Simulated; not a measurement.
# Ta5Sb4, revPBE: a self-consistent calculation at fixed positions

Program: an electronic-structure code (development build), plane waves with its own PAW datasets. The cell is strained, with displaced atoms. It was generated, and needn't be a real material.

## Input

Lengths are in Å, energies in eV and positions fractional. Keys for the starting density, mixing and convergence are left out.

```yaml
crystal:
  lattice:
    - [-0.018457, 0.006736, 3.553985]
    - [5.144153, -5.251809, 1.740597]
    - [5.400752, 5.489951, -1.793926]
  atoms:
    - { symbol: Ta, position: [0.007284, 0.99815, 0.998635] }
    - { symbol: Ta, position: [0.307187, 0.06585, 0.684221] }
    - { symbol: Ta, position: [0.348665, 0.313377, 0.050023] }
    - { symbol: Ta, position: [0.685239, 0.940539, 0.316754] }
    - { symbol: Ta, position: [0.618897, 0.684421, 0.936216] }
    - { symbol: Sb, position: [0.031219, 0.250655, 0.343692] }
    - { symbol: Sb, position: [0.306101, 0.655049, 0.247174] }
    - { symbol: Sb, position: [0.922944, 0.752865, 0.643134] }
    - { symbol: Sb, position: [0.711159, 0.344962, 0.747843] }
kpoints:
  mp_grid: { grid: [5, 3, 3], shift: [0.0, 0.0, 0.5] }
magnetization:
  spin_polarized: false
scf:
  occupations: { method: fermi_dirac }
  lower_state_search: "off"
hamiltonian:
  pseudopotentials: { kind: paw }
  xc: revpbe
basis:
  ecutwfc: 420
```

## Result

- Free energy: -75669.5207 eV per cell, -8407.7245 eV per atom (its zero depends on the PAW datasets)
- Energy extrapolated to zero smearing: -75669.4593 eV per cell
- Valence electrons: 125
- k-points at the start of the run: 23
- Spin: not polarised

Electrons near each atom are the smooth valence density's integral over a sphere (radii in Å: Ta 1.40, Sb 1.40). The spheres may overlap, only waves up to 11 Å⁻¹ are summed, and the values aren't ionic charges.

| Atom | Electrons |
|---|---|
| Ta 1 | 11.12 |
| Ta 2 | 11.11 |
| Ta 3 | 11.07 |
| Ta 4 | 11.10 |
| Ta 5 | 11.05 |
| Sb 6 | 13.21 |
| Sb 7 | 13.25 |
| Sb 8 | 13.21 |
| Sb 9 | 13.30 |

Long-wave Fourier components of the smooth valence density, as its integral over the cell times exp(-iG·r), in electrons:

| h k l | d, Å | Re | Im |
|---|---|---|---|
| 0 0 1 | 7.696 | 7.93 | 0.41 |
| 0 1 0 | 7.359 | 8.62 | -0.36 |
| 0 1 -1 | 5.370 | -6.19 | -0.40 |
| 0 1 1 | 5.268 | -3.91 | -0.78 |
| 0 0 2 | 3.848 | -17.9 | 0.12 |
| 0 2 0 | 3.679 | -19.9 | 0.03 |
| 0 1 -2 | 3.437 | -0.59 | 1.07 |
| 0 1 2 | 3.383 | 10.1 | 0.99 |
| 1 0 -1 | 3.378 | 4.72 | -2.87 |
| 1 0 0 | 3.378 | 4.51 | 1.45 |
| 1 1 -1 | 3.370 | 4.11 | 1.01 |
| 1 1 0 | 3.357 | 2.84 | -2.83 |
| 0 2 -1 | 3.345 | 9.96 | -0.02 |
| 0 2 1 | 3.295 | 0.17 | -0.40 |

This state isn't known to be the ground state.
